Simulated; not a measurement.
# Tb4Mn4Si4, a composed functional: a self-consistent calculation at fixed positions

Program: an electronic-structure code (development build), plane waves with its own PAW datasets. The cell is a slab in vacuum. It was generated, and needn't be a real material.

## Input

Lengths are in Å, energies in eV and positions fractional. Keys for the starting density, mixing and convergence are left out.

```yaml
crystal:
  lattice:
    - [7.18872, 0.0, 0.0]
    - [0.100459, 4.03341, 0.0]
    - [0.0, 0.0, 15.595959]
  atoms:
    - { symbol: Tb, position: [0.660824, 0.0196, 0.193656] }
    - { symbol: Tb, position: [0.642126, 0.067836, 0.451669] }
    - { symbol: Tb, position: [0.34128, 0.506431, 0.0681] }
    - { symbol: Tb, position: [0.312455, 0.546468, 0.321145] }
    - { symbol: Mn, position: [0.991817, 0.000732, 0.064729] }
    - { symbol: Mn, position: [0.966448, 0.046112, 0.327346] }
    - { symbol: Mn, position: [0.989719, 0.537285, 0.196004] }
    - { symbol: Mn, position: [0.982099, 0.581231, 0.449563] }
    - { symbol: Si, position: [0.212782, 0.026718, 0.194658] }
    - { symbol: Si, position: [0.200048, 0.063573, 0.458967] }
    - { symbol: Si, position: [0.770458, 0.507154, 0.06575] }
    - { symbol: Si, position: [0.772327, 0.531097, 0.323882] }
kpoints:
  mp_grid: { grid: [3, 5, 1], shift: [0.0, 0.0, 0.0] }
magnetization:
  spin_polarized: false
scf:
  occupations: { method: fermi_dirac }
  lower_state_search: "off"
hamiltonian:
  pseudopotentials: { kind: paw }
  xc: { exchange: { b88: 0.64, pbe: 0.36 }, correlation: vwn5 }
basis:
  ecutwfc: 420
```

## Result

- Free energy: -58462.9664 eV per cell, -4871.9139 eV per atom (its zero depends on the PAW datasets)
- Energy extrapolated to zero smearing: -58461.9824 eV per cell
- Valence electrons: 152
- k-points at the start of the run: 8
- Spin: not polarised

Electrons near each atom are the smooth valence density's integral over a sphere (radii in Å: Tb 1.40, Mn 1.40, Si 1.40). The spheres may overlap, only waves up to 11 Å⁻¹ are summed, and the values aren't ionic charges.

| Atom | Electrons |
|---|---|
| Tb 1 | 16.96 |
| Tb 2 | 16.88 |
| Tb 3 | 16.87 |
| Tb 4 | 16.93 |
| Mn 5 | 14.28 |
| Mn 6 | 14.57 |
| Mn 7 | 14.51 |
| Mn 8 | 14.36 |
| Si 9 | 3.48 |
| Si 10 | 3.21 |
| Si 11 | 3.27 |
| Si 12 | 3.61 |

Long-wave Fourier components of the smooth valence density, as the integral over the cell of the density times exp(-iG·r), in electrons:

| h k l | d, Å | Re | Im |
|---|---|---|---|
| 0 0 1 | 15.596 | -5.47 | -94.4 |
| 0 0 2 | 7.798 | 4.12 | -0.33 |
| 1 0 0 | 7.186 | 22.8 | 3.97 |
| 1 0 1 | 6.527 | 0.79 | -27.0 |
| 1 0 -1 | 6.527 | -3.21 | 3.10 |
| 1 0 2 | 5.285 | -1.05 | 2.02 |
| 1 0 -2 | 5.285 | -1.25 | -2.35 |
| 0 0 3 | 5.199 | -5.60 | -33.6 |
| 1 0 3 | 4.212 | -0.55 | -30.6 |
| 1 0 -3 | 4.212 | 6.04 | -21.8 |
| 0 1 0 | 4.033 | 0.46 | 1.69 |
| 0 1 1 | 3.905 | -2.59 | 1.70 |
| 0 1 -1 | 3.905 | -6.14 | 0.47 |
| 0 0 4 | 3.899 | 3.27 | -0.66 |

This state isn't known to be the ground state. Spin polarisation was switched off, and a magnetic state may lie much lower.
